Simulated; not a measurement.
# YbGa2Au2, LDA with spin-orbit coupling: a self-consistent calculation at fixed positions

Program: an electronic-structure code (development build), plane waves with its own PAW datasets. The cell is a known structure type with other elements put in, at an estimated volume. It was generated, and needn't be a real material.

## Input

Lengths are in Å, energies in eV and positions fractional. Keys for the starting density, mixing and convergence are left out.

```yaml
crystal:
  lattice:
    - [0.0, 4.32480658, 0.0]
    - [4.32480658, 0.0, 0.0]
    - [2.1624038, 2.1624038, -5.07569004]
  atoms:
    - { symbol: Yb, position: [0.0, 0.0, 0.0], spin: 1, spin_axis: [0.36492, 0.36492, -0.85655] }
    - { symbol: Ga, position: [0.39, 0.39, 0.22] }
    - { symbol: Ga, position: [0.61, 0.61, 0.78] }
    - { symbol: Au, position: [0.75, 0.25, 0.5] }
    - { symbol: Au, position: [0.25, 0.75, 0.5] }
kpoints:
  mp_grid: { grid: [5, 5, 4], shift: [0.0, 0.0, 0.0] }
magnetization:
  noncollinear: true
  spin_orbit: true
scf:
  occupations: { method: fermi_dirac, width: 0.0318 }
hamiltonian:
  pseudopotentials: { kind: paw_fr }
  xc: lda
basis:
  ecutwfc: 420
```

## Result

- Free energy: -46794.7279 eV per cell, -9358.9456 eV per atom (its zero depends on the PAW datasets)
- Energy extrapolated to zero smearing: -46794.7181 eV per cell
- Valence electrons: 88
- k-points at the start of the run: 33
- Spin: spinor wavefunctions, with every site's spin moment under 0.01 μB

Electrons near each atom are the smooth valence density's integral over a sphere (radii in Å: Yb 1.40, Ga 1.40, Au 1.40). The spheres may overlap, only waves up to 11 Å⁻¹ are summed, and the values aren't ionic charges.

| Atom | Electrons |
|---|---|
| Yb 1 | 21.93 |
| Ga 2 | 12.43 |
| Ga 3 | 12.43 |
| Au 4 | 18.00 |
| Au 5 | 18.00 |

Long-wave Fourier components of the smooth valence density, as its integral over the cell times exp(-iG·r), in electrons:

| h k l | d, Å | Re | Im |
|---|---|---|---|
| 0 0 1 | 5.076 | -7.04 | 0.00 |
| 0 1 1 | 3.979 | 2.84 | 0.00 |
| 1 0 1 | 3.979 | 2.84 | 0.00 |
| 0 1 0 | 3.979 | 2.84 | 0.00 |
| 1 0 0 | 3.979 | 2.84 | 0.00 |
| 1 -1 0 | 3.058 | 11.2 | 0.00 |
| 1 1 1 | 3.058 | 11.2 | 0.00 |
| 0 1 2 | 2.665 | 23.3 | 0.00 |
| 1 0 2 | 2.665 | 23.3 | 0.00 |
| 0 1 -1 | 2.665 | 23.3 | 0.00 |
| 1 0 -1 | 2.665 | 23.3 | 0.00 |
| 1 1 2 | 2.619 | 38.6 | 0.00 |
| 1 -1 1 | 2.619 | 38.6 | 0.00 |
| 1 -1 -1 | 2.619 | 38.6 | 0.00 |

This state isn't known to be the ground state.
